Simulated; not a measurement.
# InP2Cl6Na, PBE: a self-consistent calculation at fixed positions

Program: an electronic-structure code (development build), plane waves with its own PAW datasets. The cell is a known structure type with other elements put in, then strained and with its atoms displaced. It was generated, and needn't be a real material.

## Input

Lengths are in Å, energies in eV and positions fractional. Keys for the starting density, mixing and convergence are left out.

```yaml
crystal:
  lattice:
    - [-0.159368, 4.907172, 4.964362]
    - [4.949985, -0.17401, 4.979004]
    - [4.862235, 4.834063, -0.086259]
  atoms:
    - { symbol: In, position: [0.503917, 0.496299, 0.509039] }
    - { symbol: P, position: [0.24454, 0.249118, 0.251735] }
    - { symbol: P, position: [0.757487, 0.758036, 0.744139] }
    - { symbol: Cl, position: [0.722441, 0.243901, 0.273929] }
    - { symbol: Cl, position: [0.260395, 0.733865, 0.268747] }
    - { symbol: Cl, position: [0.267269, 0.736485, 0.740877] }
    - { symbol: Cl, position: [0.731961, 0.251522, 0.747484] }
    - { symbol: Cl, position: [0.252114, 0.262229, 0.742407] }
    - { symbol: Cl, position: [0.714572, 0.746568, 0.282337] }
    - { symbol: Na, position: [0.994698, 0.004136, 0.017986] }
kpoints:
  mp_grid: { grid: [3, 3, 3], shift: [0.5, 0.5, 0.0] }
magnetization:
  spin_polarized: false
scf:
  occupations: { method: fermi_dirac }
  lower_state_search: "off"
hamiltonian:
  pseudopotentials: { kind: paw }
  xc: pbe
basis:
  ecutwfc: 420
```

## Result

- Free energy: -15072.2466 eV per cell, -1507.2247 eV per atom (its zero depends on the PAW datasets)
- Energy extrapolated to zero smearing: -15072.0631 eV per cell
- Valence electrons: 74
- k-points at the start of the run: 14
- Spin: not polarised

Electrons near each atom are the smooth valence density's integral over a sphere (radii in Å: In 1.40, P 1.39, Cl 1.28, Na 1.40). The spheres may overlap, only waves up to 11 Å⁻¹ are summed, and the values aren't ionic charges.

| Atom | Electrons |
|---|---|
| In 1 | 11.81 |
| P 2 | 3.52 |
| P 3 | 3.52 |
| Cl 4 | 6.21 |
| Cl 5 | 6.22 |
| Cl 6 | 6.22 |
| Cl 7 | 6.24 |
| Cl 8 | 6.20 |
| Cl 9 | 6.24 |
| Na 10 | 8.43 |

Long-wave Fourier components of the smooth valence density, as its integral over the cell times exp(-iG·r), in electrons:

| h k l | d, Å | Re | Im |
|---|---|---|---|
| 0 1 0 | 5.863 | -4.10 | -0.50 |
| 1 0 0 | 5.840 | -6.56 | 0.28 |
| 0 0 1 | 5.725 | -6.38 | -0.08 |
| 1 1 1 | 5.595 | -4.52 | -0.25 |
| 1 1 0 | 5.014 | 22.5 | 1.17 |
| 0 1 1 | 4.981 | 22.4 | -2.73 |
| 1 0 1 | 4.952 | 22.5 | -1.06 |
| 1 -1 0 | 3.603 | 11.3 | 1.66 |
| 0 1 -1 | 3.560 | 11.3 | 0.81 |
| 1 0 -1 | 3.560 | 11.7 | -0.31 |
| 1 2 1 | 3.507 | 11.1 | -1.55 |
| 2 1 1 | 3.487 | 11.2 | -1.88 |
| 1 1 2 | 3.427 | 10.9 | -2.89 |
| 1 -1 -1 | 3.053 | -1.14 | 0.80 |

This state isn't known to be the ground state.
